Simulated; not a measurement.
# Ti8O15C, r2SCAN: a self-consistent calculation at fixed positions

Program: an electronic-structure code (development build), plane waves with its own PAW datasets. The cell is a crystal's, with a point defect. It was generated, and needn't be a real material.

## Input

Lengths are in Å, energies in eV and positions fractional. Keys for the starting density, mixing and convergence are left out.

```yaml
crystal:
  lattice:
    - [4.55928415, 4.55928415, 0.0]
    - [-4.55928415, 4.55928415, 0.0]
    - [0.0, 0.0, 5.88147655]
  atoms:
    - { symbol: Ti, position: [0.0, 0.0, 0.0] }
    - { symbol: Ti, position: [0.0, 0.0, 0.5] }
    - { symbol: Ti, position: [0.5, 0.5, 0.0] }
    - { symbol: Ti, position: [0.5, 0.5, 0.5] }
    - { symbol: Ti, position: [0.5, 0.0, 0.25] }
    - { symbol: Ti, position: [0.5, 0.0, 0.75] }
    - { symbol: Ti, position: [0.0, 0.5, 0.25] }
    - { symbol: Ti, position: [0.0, 0.5, 0.75] }
    - { symbol: O, position: [0.304, 0.0, 0.0] }
    - { symbol: O, position: [0.304, 0.0, 0.5] }
    - { symbol: O, position: [0.804, 0.5, 0.0] }
    - { symbol: O, position: [0.804, 0.5, 0.5] }
    - { symbol: O, position: [0.696, 0.0, 0.0] }
    - { symbol: O, position: [0.696, 0.0, 0.5] }
    - { symbol: O, position: [0.196, 0.5, 0.0] }
    - { symbol: O, position: [0.196, 0.5, 0.5] }
    - { symbol: O, position: [0.5, 0.696, 0.25] }
    - { symbol: O, position: [0.5, 0.696, 0.75] }
    - { symbol: O, position: [0.0, 0.196, 0.25] }
    - { symbol: O, position: [0.0, 0.196, 0.75] }
    - { symbol: O, position: [0.5, 0.304, 0.25] }
    - { symbol: O, position: [0.5, 0.304, 0.75] }
    - { symbol: O, position: [0.0, 0.804, 0.25] }
    - { symbol: C, position: [0.0, 0.804, 0.75], spin: 2.0 }
kpoints:
  mp_grid: { grid: [3, 3, 3], shift: [0.0, 0.0, 0.5] }
magnetization:
  spin_polarized: true
scf:
  occupations: { method: fermi_dirac, width: 0.0218 }
hamiltonian:
  pseudopotentials: { kind: paw }
  xc: r2scan
basis:
  ecutwfc: 500
```

## Result

- Free energy: -28846.4759 eV per cell, -1201.9365 eV per atom (its zero depends on the PAW datasets)
- Energy extrapolated to zero smearing: -28846.4758 eV per cell
- Valence electrons: 190
- k-points at the start of the run: 8
- Spin: collinear
- Total spin moment of the cell: about 2.0 μB

Electrons near each atom are the smooth valence density's integral over a sphere (radii in Å: Ti 1.40, O 0.95, C 1.06). The spheres may overlap, only waves up to 11 Å⁻¹ are summed, and the values aren't ionic charges. The spin moments are the program's own, from other spheres that don't overlap.

| Atom | Electrons | Spin moment, μB |
|---|---|---|
| Ti 1 | 12.08 | 0.07 |
| Ti 2 | 12.08 | 0.07 |
| Ti 3 | 12.00 | 0.00 |
| Ti 4 | 12.00 | 0.00 |
| Ti 5 | 11.99 | 0.01 |
| Ti 6 | 12.00 | 0.00 |
| Ti 7 | 12.00 | 0.00 |
| Ti 8 | 12.12 | -0.01 |
| O 9 | 5.81 | 0.03 |
| O 10 | 5.81 | 0.03 |
| O 11 | 5.81 | 0.04 |
| O 12 | 5.81 | 0.04 |
| O 13 | 5.81 | 0.03 |
| O 14 | 5.81 | 0.03 |
| O 15 | 5.81 | 0.04 |
| O 16 | 5.81 | 0.04 |
| O 17 | 5.82 | 0.01 |
| O 18 | 5.82 | 0.00 |
| O 19 | 5.81 | 0.08 |
| O 20 | 5.82 | 0.00 |
| O 21 | 5.82 | 0.01 |
| O 22 | 5.82 | 0.00 |
| O 23 | 5.82 | 0.01 |
| C 24 | 3.84 | 0.82 |

Long-wave Fourier components of the smooth valence density, as its integral over the cell times exp(-iG·r), in electrons:

| h k l | d, Å | Re | Im |
|---|---|---|---|
| 0 1 0 | 6.448 | -0.67 | -1.99 |
| 1 0 0 | 6.448 | -1.98 | 0.00 |
| 0 0 1 | 5.881 | 0.00 | -2.06 |
| 1 1 0 | 4.559 | -0.66 | -2.02 |
| 1 -1 0 | 4.559 | -0.66 | 2.02 |
| 0 1 1 | 4.345 | 2.06 | -0.72 |
| 0 1 -1 | 4.345 | -2.06 | 0.72 |
| 1 0 1 | 4.345 | 0.00 | -2.07 |
| 1 0 -1 | 4.345 | 0.00 | 2.07 |
| 1 1 1 | 3.603 | 2.03 | -0.72 |
| 1 1 -1 | 3.603 | -2.03 | 0.72 |
| 1 -1 1 | 3.603 | -2.03 | -0.72 |
| 1 -1 -1 | 3.603 | 2.03 | 0.72 |
| 0 2 0 | 3.224 | 69.8 | -1.41 |

This state isn't known to be the ground state.
